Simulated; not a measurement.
# N2Al2, PBE: a self-consistent calculation at fixed positions

Program: an electronic-structure code (development build), plane waves with its own PAW datasets. The cell is strained, with displaced atoms. It was generated, and needn't be a real material.

## Input

Lengths are in Å, energies in eV and positions fractional. Keys for the starting density, mixing and convergence are left out.

```yaml
crystal:
  lattice:
    - [1.519925, 2.64465, 0.043126]
    - [-1.584394, 2.68187, 0.009971]
    - [0.053212, 0.049201, 4.907698]
  atoms:
    - { symbol: "N", position: [0.670478, 0.6198, 0.407671] }
    - { symbol: "N", position: [0.363549, 0.308462, 0.886968] }
    - { symbol: Al, position: [0.637928, 0.606797, 0.014121] }
    - { symbol: Al, position: [0.392995, 0.313712, 0.524814] }
kpoints:
  mp_grid: { grid: [7, 7, 4], shift: [0.0, 0.5, 0.0] }
magnetization:
  spin_polarized: false
scf:
  occupations: { method: fermi_dirac, width: 0.0983 }
  lower_state_search: "off"
hamiltonian:
  pseudopotentials: { kind: paw }
  xc: pbe
basis:
  ecutwfc: 420
```

## Result

- Free energy: -1847.1009 eV per cell, -461.7752 eV per atom (its zero depends on the PAW datasets)
- Energy extrapolated to zero smearing: -1847.1009 eV per cell
- Valence electrons: 16
- k-points at the start of the run: 99
- Spin: not polarised

Electrons near each atom are the smooth valence density's integral over a sphere (radii in Å: N 1.02, Al 1.40). The spheres may overlap, only waves up to 11 Å⁻¹ are summed, and the values aren't ionic charges.

| Atom | Electrons |
|---|---|
| N 1 | 5.22 |
| N 2 | 5.27 |
| Al 3 | 3.61 |
| Al 4 | 4.04 |

Long-wave Fourier components of the smooth valence density, as its integral over the cell times exp(-iG·r), in electrons:

| h k l | d, Å | Re | Im |
|---|---|---|---|
| 0 0 1 | 4.906 | -0.36 | 0.57 |
| 0 1 0 | 2.710 | -4.02 | -0.95 |
| 1 1 0 | 2.662 | -2.35 | -0.26 |
| 1 0 0 | 2.653 | -4.11 | 0.41 |
| 0 0 2 | 2.453 | 1.90 | 5.62 |
| 0 1 -1 | 2.381 | -1.92 | -3.95 |
| 0 1 1 | 2.363 | 3.72 | -3.01 |
| 1 0 1 | 2.362 | 2.52 | -4.02 |
| 1 1 1 | 2.360 | -3.56 | 3.56 |
| 1 1 -1 | 2.320 | 2.67 | 4.45 |
| 1 0 -1 | 2.306 | -2.92 | -2.98 |
| 1 0 2 | 1.828 | -0.51 | -1.53 |
| 0 1 -2 | 1.827 | -1.09 | 2.10 |
| 1 1 2 | 1.823 | -0.24 | -1.56 |

This state isn't known to be the ground state.
